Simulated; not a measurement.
# Cs2Br6Sn, PBE: a self-consistent calculation at fixed positions

Program: an electronic-structure code (development build), plane waves with its own PAW datasets. The cell is a known structure type with other elements put in, then strained and with its atoms displaced. It was generated, and needn't be a real material.

## Input

Lengths are in Å, energies in eV and positions fractional. Keys for the starting density, mixing and convergence are left out.

```yaml
crystal:
  lattice:
    - [-0.059765, 5.443038, 5.568509]
    - [5.422236, 0.013604, 5.49514]
    - [5.373969, 5.321402, 0.061871]
  atoms:
    - { symbol: Cs, position: [0.23508, 0.232294, 0.260002] }
    - { symbol: Cs, position: [0.745431, 0.755583, 0.736849] }
    - { symbol: Br, position: [0.745379, 0.265872, 0.233836] }
    - { symbol: Br, position: [0.253666, 0.774844, 0.244005] }
    - { symbol: Br, position: [0.225723, 0.783172, 0.742077] }
    - { symbol: Br, position: [0.766073, 0.266602, 0.715801] }
    - { symbol: Br, position: [0.279665, 0.21656, 0.742168] }
    - { symbol: Br, position: [0.764565, 0.764355, 0.232083] }
    - { symbol: Sn, position: [0.019191, 0.968325, 0.010507] }
kpoints:
  mp_grid: { grid: [3, 3, 3], shift: [0.0, 0.0, 0.5] }
magnetization:
  spin_polarized: false
scf:
  occupations: { method: fermi_dirac }
  lower_state_search: "off"
hamiltonian:
  pseudopotentials: { kind: paw }
  xc: pbe
basis:
  ecutwfc: 420
```

## Result

- Free energy: -34075.4290 eV per cell, -3786.1588 eV per atom (its zero depends on the PAW datasets)
- Energy extrapolated to zero smearing: -34075.4275 eV per cell
- Valence electrons: 74
- k-points at the start of the run: 14
- Spin: not polarised

Electrons near each atom are the smooth valence density's integral over a sphere (radii in Å: Cs 1.40, Br 1.40, Sn 1.40). The spheres may overlap, only waves up to 11 Å⁻¹ are summed, and the values aren't ionic charges.

| Atom | Electrons |
|---|---|
| Cs 1 | 6.69 |
| Cs 2 | 6.69 |
| Br 3 | 6.02 |
| Br 4 | 6.10 |
| Br 5 | 6.12 |
| Br 6 | 6.03 |
| Br 7 | 6.04 |
| Br 8 | 6.09 |
| Sn 9 | 12.14 |

Long-wave Fourier components of the smooth valence density, as its integral over the cell times exp(-iG·r), in electrons:

| h k l | d, Å | Re | Im |
|---|---|---|---|
| 1 0 0 | 6.373 | 12.9 | -1.19 |
| 1 1 1 | 6.279 | 11.6 | 0.12 |
| 0 1 0 | 6.260 | 15.2 | 2.06 |
| 0 0 1 | 6.184 | 10.5 | -0.71 |
| 1 1 0 | 5.500 | 9.75 | -2.24 |
| 0 1 1 | 5.427 | 9.49 | 3.23 |
| 1 0 1 | 5.373 | 9.35 | -2.53 |
| 2 1 1 | 3.892 | 10.1 | 3.55 |
| 1 0 -1 | 3.866 | 10.1 | 0.10 |
| 1 2 1 | 3.860 | 9.99 | 2.42 |
| 1 -1 0 | 3.857 | 9.71 | -6.99 |
| 0 1 -1 | 3.797 | 9.85 | 3.18 |
| 1 1 2 | 3.781 | 9.99 | -0.02 |
| 2 1 0 | 3.336 | 8.18 | -0.50 |

This state isn't known to be the ground state.
